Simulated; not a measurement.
# LuS2, r2SCAN50: a self-consistent calculation at fixed positions

Program: an electronic-structure code (development build), plane waves with its own PAW datasets. The system is an isolated atom, molecule or cluster in a periodic box.

## Input

Lengths are in Å, energies in eV and positions fractional. Keys for the starting density, mixing and convergence are left out.

```yaml
crystal:
  lattice:
    - [13.435904, 0.0, 0.0]
    - [0.0, 13.435904, 0.0]
    - [0.0, 0.0, 13.435904]
  atoms:
    - { symbol: Lu, position: [0.5, 0.5, 0.5] }
    - { symbol: S, position: [0.5, 0.332287384, 0.607828353] }
    - { symbol: S, position: [0.354756855, 0.416143692, 0.392171647] }
kpoints:
  mp_grid: { grid: [1, 1, 1], shift: [0, 0, 0] }
magnetization:
  spin_polarized: true
scf:
  occupations: { method: methfessel_paxton, width: 0.0207 }
hamiltonian:
  pseudopotentials: { kind: paw }
  xc: r2scan50
basis:
  ecutwfc: 500
```

## Result

- Free energy: -16542.6358 eV per cell, -5514.2119 eV per atom (its zero depends on the PAW datasets)
- Valence electrons: 37
- k-points at the start of the run: 1
- Spin: collinear
- Total spin moment of the cell: about -1.0 μB

Electrons near each atom are the smooth valence density's integral over a sphere (radii in Å: Lu 1.40, S 1.32). The spheres may overlap, only waves up to 11 Å⁻¹ are summed, and the values aren't ionic charges. The spin moments are the program's own, from other spheres that don't overlap.

| Atom | Electrons | Spin moment, μB |
|---|---|---|
| Lu 1 | 22.62 | 0.11 |
| S 2 | 5.02 | -0.51 |
| S 3 | 5.02 | -0.51 |

Long-wave Fourier components of the smooth valence density, as its integral over the cell times exp(-iG·r), in electrons:

| h k l | d, Å | Re | Im |
|---|---|---|---|
| 0 0 1 | 13.436 | -33.1 | 0.00 |
| 0 1 0 | 13.436 | -32.0 | -8.68 |
| 1 0 0 | 13.436 | -33.5 | -4.99 |
| 0 1 1 | 9.501 | 30.7 | 7.82 |
| 0 1 -1 | 9.501 | 27.9 | 5.14 |
| 1 0 1 | 9.501 | 27.5 | 2.32 |
| 1 0 -1 | 9.501 | 33.4 | 5.12 |
| 1 1 0 | 9.501 | 26.9 | 11.3 |
| 1 -1 0 | 9.501 | 31.4 | -2.96 |
| 1 1 1 | 7.757 | -25.0 | -7.20 |
| 1 1 -1 | 7.757 | -25.9 | -9.71 |
| 1 -1 1 | 7.757 | -24.3 | 0.72 |
| 1 -1 -1 | 7.757 | -33.2 | 3.69 |
| 0 0 2 | 6.718 | 24.4 | 0.00 |

This state isn't known to be the ground state.
